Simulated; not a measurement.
# Re2O4, r2SCAN +U with spin-orbit coupling: a self-consistent calculation at fixed positions

Program: an electronic-structure code (development build), plane waves with its own PAW datasets. The cell is a known structure type with other elements put in, at an estimated volume. It was generated, and needn't be a real material.

## Input

Lengths are in Å, energies in eV and positions fractional. Keys for the starting density, mixing and convergence are left out.

```yaml
crystal:
  lattice:
    - [4.57858491, 0.0, 0.0]
    - [0.0, 4.57858491, 0.0]
    - [0.0, 0.0, 3.00974047]
  atoms:
    - { symbol: Re, position: [0.0, 0.0, 0.0] }
    - { symbol: Re, position: [0.5, 0.5, 0.5] }
    - { symbol: O, position: [0.304, 0.304, 0.0] }
    - { symbol: O, position: [0.696, 0.696, 0.0] }
    - { symbol: O, position: [0.804, 0.196, 0.5] }
    - { symbol: O, position: [0.196, 0.804, 0.5] }
kpoints:
  mp_grid: { grid: [4, 4, 6], shift: [0.0, 0.0, 0.5] }
magnetization:
  noncollinear: true
  spin_orbit: true
scf:
  occupations: { method: fermi_dirac }
hamiltonian:
  pseudopotentials: { kind: paw_fr }
  xc: r2scan
  hubbard:
    projectors: all-electron-ortho-atomic
    sites: [{ species: Re, l: d, u_eff: 2.05 }]
basis:
  ecutwfc: 500
```

## Result

- Free energy: -23980.0418 eV per cell, -3996.6736 eV per atom (its zero depends on the PAW datasets)
- Energy extrapolated to zero smearing: -23979.9696 eV per cell
- Valence electrons: 54
- k-points at the start of the run: 18
- Spin: spinor wavefunctions, with every site's spin moment under 0.01 μB

Electrons near each atom are the smooth valence density's integral over a sphere (radii in Å: Re 1.40, O 0.95). The spheres may overlap, only waves up to 11 Å⁻¹ are summed, and the values aren't ionic charges.

| Atom | Electrons |
|---|---|
| Re 1 | 14.44 |
| Re 2 | 14.44 |
| O 3 | 5.90 |
| O 4 | 5.90 |
| O 5 | 5.90 |
| O 6 | 5.90 |

Eigenvalues of the Hubbard occupation matrices (spin and orbital together):

- Re 1 5d: 0.33 0.33 0.34 0.34 0.36 0.36 0.71 0.71 0.81 0.81
- Re 2 5d: 0.33 0.33 0.34 0.34 0.36 0.36 0.71 0.71 0.81 0.81

Long-wave Fourier components of the smooth valence density, as its integral over the cell times exp(-iG·r), in electrons:

| h k l | d, Å | Re | Im |
|---|---|---|---|
| 1 1 0 | 3.237 | 19.5 | 0.00 |
| 1 -1 0 | 3.237 | 19.5 | 0.00 |
| 0 1 1 | 2.515 | 8.09 | 0.00 |
| 0 1 -1 | 2.515 | 8.09 | 0.00 |
| 1 0 1 | 2.515 | 8.09 | 0.00 |
| 1 0 -1 | 2.515 | 8.09 | 0.00 |
| 0 2 0 | 2.289 | 0.53 | 0.00 |
| 2 0 0 | 2.289 | 0.53 | 0.00 |
| 1 1 1 | 2.204 | -12.1 | 0.00 |
| 1 1 -1 | 2.204 | -12.1 | 0.00 |
| 1 -1 1 | 2.204 | 12.1 | 0.00 |
| 1 -1 -1 | 2.204 | 12.1 | 0.00 |
| 1 2 0 | 2.048 | 7.49 | 0.00 |
| 1 -2 0 | 2.048 | -7.49 | 0.00 |

A later search on this cell and these settings reached a state 271 meV per atom lower, so the state above isn't the ground state.
